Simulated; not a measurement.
# Cu4Sn2S6, PBEsol: a self-consistent calculation at fixed positions

Program: an electronic-structure code (development build), plane waves with its own PAW datasets. The cell matches entry 7246217 of the Crystallography Open Database, at 0.996 times its volume per atom.

## Input

Lengths are in Å, energies in eV and positions fractional. Keys for the starting density, mixing and convergence are left out.

```yaml
crystal:
  lattice:
    - [3.323507, 5.754583, 0.0]
    - [3.323507, -5.754583, 0.0]
    - [2.221064, 0.0, -6.266863]
  atoms:
    - { symbol: Cu, position: [0.09265, 0.92633, 0.96022] }
    - { symbol: Cu, position: [0.92633, 0.09265, 0.46022] }
    - { symbol: Cu, position: [0.76648, 0.26154, 0.96062] }
    - { symbol: Cu, position: [0.26154, 0.76648, 0.46062] }
    - { symbol: Sn, position: [0.43115, 0.60183, 0.95794] }
    - { symbol: Sn, position: [0.60183, 0.43115, 0.45794] }
    - { symbol: S, position: [0.82424, 0.00336, 0.85078] }
    - { symbol: S, position: [0.00336, 0.82424, 0.35078] }
    - { symbol: S, position: [0.65247, 0.11665, 0.32748] }
    - { symbol: S, position: [0.11665, 0.65247, 0.82748] }
    - { symbol: S, position: [0.45628, 0.27532, 0.86354] }
    - { symbol: S, position: [0.27532, 0.45628, 0.36354] }
kpoints:
  mp_grid: { grid: [3, 3, 3], shift: [0.5, 0.5, 0.5] }
magnetization:
  spin_polarized: false
scf:
  occupations: { method: cold, width: 0.0124 }
  lower_state_search: "off"
hamiltonian:
  pseudopotentials: { kind: paw }
  xc: pbesol
basis:
  ecutwfc: 420
```

## Result

- Free energy: -43567.8739 eV per cell, -3630.6562 eV per atom (its zero depends on the PAW datasets)
- Energy extrapolated to zero smearing: -43567.8739 eV per cell
- Valence electrons: 140
- k-points at the start of the run: 10
- Spin: not polarised

Electrons near each atom are the smooth valence density's integral over a sphere (radii in Å: Cu 1.40, Sn 1.40, S 1.32). The spheres may overlap, only waves up to 11 Å⁻¹ are summed, and the values aren't ionic charges.

| Atom | Electrons |
|---|---|
| Cu 1 | 18.81 |
| Cu 2 | 18.81 |
| Cu 3 | 18.89 |
| Cu 4 | 18.89 |
| Sn 5 | 12.27 |
| Sn 6 | 12.27 |
| S 7 | 5.45 |
| S 8 | 5.45 |
| S 9 | 5.40 |
| S 10 | 5.40 |
| S 11 | 5.44 |
| S 12 | 5.44 |

Long-wave Fourier components of the smooth valence density, as its integral over the cell times exp(-iG·r), in electrons:

| h k l | d, Å | Re | Im |
|---|---|---|---|
| 1 -1 0 | 5.755 | -7.58 | 0.00 |
| 0 1 0 | 5.503 | 13.5 | -0.85 |
| 1 0 0 | 5.503 | 13.5 | -0.85 |
| 0 1 1 | 4.910 | 1.21 | -7.75 |
| 1 0 1 | 4.910 | -1.21 | 7.75 |
| 1 -1 1 | 4.239 | 3.28 | -10.5 |
| 1 -1 -1 | 4.239 | -3.28 | -10.5 |
| 0 1 -1 | 3.639 | -1.20 | -6.50 |
| 1 0 -1 | 3.639 | 1.20 | 6.50 |
| 1 -2 0 | 3.272 | -2.19 | 1.05 |
| 2 -1 0 | 3.272 | -2.19 | -1.05 |
| 0 1 2 | 3.149 | 10.4 | 5.88 |
| 1 0 2 | 3.149 | 10.4 | 5.88 |
| 0 0 2 | 3.133 | 61.0 | 52.2 |

This state isn't known to be the ground state.
